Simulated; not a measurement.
# Sr4Sb2Tl3Yb, PBE: a self-consistent calculation at fixed positions

Program: an electronic-structure code (development build), plane waves with its own PAW datasets. The cell is a stack of two films. It was generated, and needn't be a real material.

## Input

Lengths are in Å, energies in eV and positions fractional. Keys for the starting density, mixing and convergence are left out.

```yaml
crystal:
  lattice:
    - [4.736006, -0.042946, 0.043307]
    - [0.042946, -4.660444, -0.036882]
    - [0.12903, 0.109888, 14.035278]
  atoms:
    - { symbol: Sr, position: [0.601147, 0.223426, 0.332313] }
    - { symbol: Sr, position: [0.107775, 0.725781, 0.320428] }
    - { symbol: Sr, position: [0.109959, 0.22645, 0.556398] }
    - { symbol: Sr, position: [0.11259, 0.224572, 0.102138] }
    - { symbol: Sb, position: [0.601401, 0.716878, 0.152201] }
    - { symbol: Sb, position: [0.623888, 0.747921, 0.517885] }
    - { symbol: Tl, position: [0.525718, 0.81223, 0.902679] }
    - { symbol: Tl, position: [0.993554, 0.322535, 0.904447] }
    - { symbol: Tl, position: [0.522051, 0.307743, 0.760352] }
    - { symbol: Yb, position: [0.994528, 0.798109, 0.757368] }
kpoints:
  mp_grid: { grid: [4, 4, 2], shift: [0.5, 0.5, 0.0] }
magnetization:
  spin_polarized: false
scf:
  occupations: { method: methfessel_paxton, width: 0.0497 }
  lower_state_search: "off"
hamiltonian:
  pseudopotentials: { kind: paw }
  xc: pbe
basis:
  ecutwfc: 420
```

## Result

- Free energy: -75276.5924 eV per cell, -7527.6592 eV per atom (its zero depends on the PAW datasets)
- Energy extrapolated to zero smearing: -75276.5924 eV per cell
- Valence electrons: 133
- k-points at the start of the run: 16
- Spin: not polarised

Electrons near each atom are the smooth valence density's integral over a sphere (radii in Å: Sr 1.40, Sb 1.40, Tl 1.40, Yb 1.40). The spheres may overlap, only waves up to 11 Å⁻¹ are summed, and the values aren't ionic charges.

| Atom | Electrons |
|---|---|
| Sr 1 | 8.13 |
| Sr 2 | 8.13 |
| Sr 3 | 8.05 |
| Sr 4 | 8.08 |
| Sb 5 | 13.20 |
| Sb 6 | 13.16 |
| Tl 7 | 11.34 |
| Tl 8 | 11.43 |
| Tl 9 | 11.40 |
| Yb 10 | 22.08 |

Long-wave Fourier components of the smooth valence density, as its integral over the cell times exp(-iG·r), in electrons:

| h k l | d, Å | Re | Im |
|---|---|---|---|
| 0 0 1 | 14.032 | 6.37 | 20.7 |
| 0 0 2 | 7.016 | -17.4 | 9.37 |
| 1 0 0 | 4.735 | 2.71 | 10.4 |
| 0 0 3 | 4.677 | -24.4 | -8.36 |
| 0 1 0 | 4.659 | 1.49 | 20.1 |
| 1 0 1 | 4.512 | 3.20 | 13.5 |
| 1 0 -1 | 4.461 | 2.87 | -17.7 |
| 0 1 -1 | 4.443 | 1.67 | -6.91 |
| 0 1 1 | 4.401 | -5.40 | 0.65 |
| 1 0 2 | 3.959 | -10.5 | 3.39 |
| 0 1 -2 | 3.910 | -3.57 | -10.1 |
| 1 0 -2 | 3.891 | -9.56 | -2.25 |
| 0 1 2 | 3.853 | 1.37 | -9.10 |
| 0 0 4 | 3.508 | 7.25 | -11.2 |

This state isn't known to be the ground state.
